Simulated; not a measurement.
# Gd2Ge2Ti2, a composed functional: a self-consistent calculation at fixed positions

Program: an electronic-structure code (development build), plane waves with its own PAW datasets. The cell matches entry 1521580 of the Crystallography Open Database, at 1.033 times its volume per atom.

## Input

Lengths are in Å, energies in eV and positions fractional. Keys for the starting density, mixing and convergence are left out.

```yaml
crystal:
  lattice:
    - [-2.05195405, 2.05195405, 7.78933888]
    - [2.05195405, -2.05195405, 7.78933888]
    - [2.05195405, 2.05195405, -7.78933888]
  atoms:
    - { symbol: Gd, position: [0.331, 0.331, 0.0] }
    - { symbol: Gd, position: [0.669, 0.669, 0.0] }
    - { symbol: Ge, position: [0.14, 0.14, 0.0] }
    - { symbol: Ge, position: [0.86, 0.86, 0.0] }
    - { symbol: Ti, position: [0.5, 0.0, 0.5] }
    - { symbol: Ti, position: [0.0, 0.5, 0.5] }
kpoints:
  mp_grid: { grid: [5, 5, 6], shift: [0.5, 0.5, 0.0] }
magnetization:
  spin_polarized: false
scf:
  occupations: { method: fermi_dirac }
  lower_state_search: "off"
hamiltonian:
  pseudopotentials: { kind: paw }
  xc:
    exchange: { pbe: { weight: 1.0, kappa: 0.947, mu: 0.111 } }
    correlation: pbe
basis:
  ecutwfc: 420
```

## Result

- Free energy: -31807.1536 eV per cell, -5301.1923 eV per atom (its zero depends on the PAW datasets)
- Energy extrapolated to zero smearing: -31806.2531 eV per cell
- Valence electrons: 88
- k-points at the start of the run: 48
- Spin: not polarised

Electrons near each atom are the smooth valence density's integral over a sphere (radii in Å: Gd 1.40, Ge 1.40, Ti 1.40). The spheres may overlap, only waves up to 11 Å⁻¹ are summed, and the values aren't ionic charges.

| Atom | Electrons |
|---|---|
| Gd 1 | 15.86 |
| Gd 2 | 15.86 |
| Ge 3 | 13.03 |
| Ge 4 | 13.03 |
| Ti 5 | 10.72 |
| Ti 6 | 10.72 |

Long-wave Fourier components of the smooth valence density, as its integral over the cell times exp(-iG·r), in electrons:

| h k l | d, Å | Re | Im |
|---|---|---|---|
| 1 1 -1 | 7.789 | -0.09 | 0.00 |
| 0 1 0 | 3.969 | 1.64 | 0.00 |
| 0 1 -1 | 3.969 | 1.64 | 0.00 |
| 1 0 0 | 3.969 | 1.64 | 0.00 |
| 1 0 -1 | 3.969 | 1.64 | 0.00 |
| 2 2 -2 | 3.895 | -14.7 | 0.00 |
| 1 2 -2 | 3.220 | 4.48 | 0.00 |
| 1 2 -1 | 3.220 | 4.48 | 0.00 |
| 2 1 -1 | 3.220 | 4.48 | 0.00 |
| 2 1 -2 | 3.220 | 4.48 | 0.00 |
| 0 0 1 | 2.902 | 25.3 | 0.00 |
| 1 -1 0 | 2.902 | 25.3 | 0.00 |
| 0 2 -1 | 2.719 | -26.8 | 0.00 |
| 1 1 0 | 2.719 | -26.8 | 0.00 |

This state isn't known to be the ground state.
